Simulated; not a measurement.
# Be2Ta, PBE: a self-consistent calculation at fixed positions

Program: an electronic-structure code (development build), plane waves with its own PAW datasets. The cell is a known structure type with other elements put in, at an estimated volume. It was generated, and needn't be a real material.

## Input

Lengths are in Å, energies in eV and positions fractional. Keys for the starting density, mixing and convergence are left out.

```yaml
crystal:
  lattice:
    - [0.0, 2.460754, 2.460754]
    - [2.460754, 0.0, 2.460754]
    - [2.460754, 2.460754, 0.0]
  atoms:
    - { symbol: Be, position: [0.25, 0.25, 0.25] }
    - { symbol: Be, position: [0.75, 0.75, 0.75] }
    - { symbol: Ta, position: [0.0, 0.0, 0.0] }
kpoints:
  mp_grid: { grid: [6, 6, 6], shift: [0.0, 0.0, 0.0] }
magnetization:
  spin_polarized: false
scf:
  occupations: { method: fermi_dirac }
  lower_state_search: "off"
hamiltonian:
  pseudopotentials: { kind: paw }
  xc: pbe
basis:
  ecutwfc: 420
```

## Result

- Free energy: -10112.4520 eV per cell, -3370.8173 eV per atom (its zero depends on the PAW datasets)
- Energy extrapolated to zero smearing: -10112.4275 eV per cell
- Valence electrons: 17
- k-points at the start of the run: 16
- Spin: not polarised

Electrons near each atom are the smooth valence density's integral over a sphere (radii in Å: Be 1.31, Ta 1.40). The spheres may overlap, only waves up to 11 Å⁻¹ are summed, and the values aren't ionic charges.

| Atom | Electrons |
|---|---|
| Be 1 | 3.33 |
| Be 2 | 3.33 |
| Ta 3 | 12.11 |

Long-wave Fourier components of the smooth valence density, as its integral over the cell times exp(-iG·r), in electrons:

| h k l | d, Å | Re | Im |
|---|---|---|---|
| 0 0 1 | 2.841 | 6.17 | 0.00 |
| 0 1 0 | 2.841 | 6.17 | 0.00 |
| 1 0 0 | 2.841 | 6.17 | 0.00 |
| 1 1 1 | 2.841 | 6.17 | 0.00 |
| 0 1 1 | 2.461 | 4.33 | 0.00 |
| 1 0 1 | 2.461 | 4.33 | 0.00 |
| 1 1 0 | 2.461 | 4.33 | 0.00 |
| 0 1 -1 | 1.740 | 2.47 | 0.00 |
| 1 0 -1 | 1.740 | 2.47 | 0.00 |
| 1 1 2 | 1.740 | 2.47 | 0.00 |
| 1 -1 0 | 1.740 | 2.47 | 0.00 |
| 1 2 1 | 1.740 | 2.47 | 0.00 |
| 2 1 1 | 1.740 | 2.47 | 0.00 |
| 0 1 2 | 1.484 | 1.46 | 0.00 |

This state isn't known to be the ground state.
